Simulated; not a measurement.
# Co4Se8, r2SCAN: a self-consistent calculation at fixed positions

Program: an electronic-structure code (development build), plane waves with its own PAW datasets. The cell is strained, with displaced atoms. It was generated, and needn't be a real material. It carries a charge of +1 e.

## Input

Lengths are in Å, energies in eV and positions fractional. Keys for the starting density, mixing and convergence are left out.

```yaml
crystal:
  lattice:
    - [5.787924, -0.077712, -0.053216]
    - [-0.077712, 5.841141, 0.012345]
    - [-0.053216, 0.012345, 5.821597]
  atoms:
    - { symbol: Co, position: [0.000502, 0.000915, 0.003722] }
    - { symbol: Co, position: [0.499495, 0.995083, 0.506999] }
    - { symbol: Co, position: [0.493877, 0.50028, 0.99507] }
    - { symbol: Co, position: [0.006409, 0.499214, 0.509196] }
    - { symbol: Se, position: [0.390691, 0.370174, 0.376555] }
    - { symbol: Se, position: [0.120714, 0.619555, 0.888015] }
    - { symbol: Se, position: [0.871466, 0.124758, 0.612713] }
    - { symbol: Se, position: [0.618848, 0.878563, 0.118755] }
    - { symbol: Se, position: [0.612822, 0.621737, 0.614049] }
    - { symbol: Se, position: [0.884936, 0.383731, 0.145297] }
    - { symbol: Se, position: [0.130184, 0.883803, 0.392103] }
    - { symbol: Se, position: [0.36639, 0.119621, 0.88265] }
kpoints:
  mp_grid: { grid: [3, 3, 3], shift: [0.0, 0.5, 0.5] }
magnetization:
  spin_polarized: false
scf:
  occupations: { method: fermi_dirac }
  lower_state_search: "off"
hamiltonian:
  pseudopotentials: { kind: paw }
  xc: r2scan
total_charge: 1
basis:
  ecutwfc: 500
```

## Result

- Free energy: -64367.9276 eV per cell, -5363.9940 eV per atom (its zero depends on the PAW datasets)
- Energy extrapolated to zero smearing: -64367.7795 eV per cell
- Valence electrons: 195
- k-points at the start of the run: 14
- Spin: not polarised

Electrons near each atom are the smooth valence density's integral over a sphere (radii in Å: Co 1.39, Se 1.40). The spheres may overlap, only waves up to 11 Å⁻¹ are summed, and the values aren't ionic charges.

| Atom | Electrons |
|---|---|
| Co 1 | 16.81 |
| Co 2 | 16.98 |
| Co 3 | 16.84 |
| Co 4 | 16.89 |
| Se 5 | 15.14 |
| Se 6 | 15.11 |
| Se 7 | 15.11 |
| Se 8 | 15.08 |
| Se 9 | 15.12 |
| Se 10 | 15.10 |
| Se 11 | 15.10 |
| Se 12 | 15.12 |

Long-wave Fourier components of the smooth valence density, as the integral over the cell of the density times exp(-iG·r), in electrons:

| h k l | d, Å | Re | Im |
|---|---|---|---|
| 0 1 0 | 5.840 | 0.33 | -0.38 |
| 0 0 1 | 5.821 | -2.19 | -0.72 |
| 1 0 0 | 5.786 | -1.17 | -2.47 |
| 1 -1 0 | 4.166 | -0.63 | 0.92 |
| 1 0 -1 | 4.141 | -1.10 | -1.68 |
| 0 1 1 | 4.130 | -1.99 | 1.71 |
| 0 1 -1 | 4.115 | 1.30 | 0.71 |
| 1 0 1 | 4.066 | 2.32 | -3.11 |
| 1 1 0 | 4.056 | -0.17 | -1.62 |
| 1 -1 -1 | 3.413 | 20.8 | 0.15 |
| 1 -1 1 | 3.362 | 19.3 | 0.74 |
| 1 1 -1 | 3.344 | 16.8 | 2.31 |
| 1 1 1 | 3.312 | 14.4 | 2.20 |
| 0 2 0 | 2.920 | 53.8 | 0.61 |

This state isn't known to be the ground state. Spin polarisation was switched off, and a magnetic state may lie much lower.
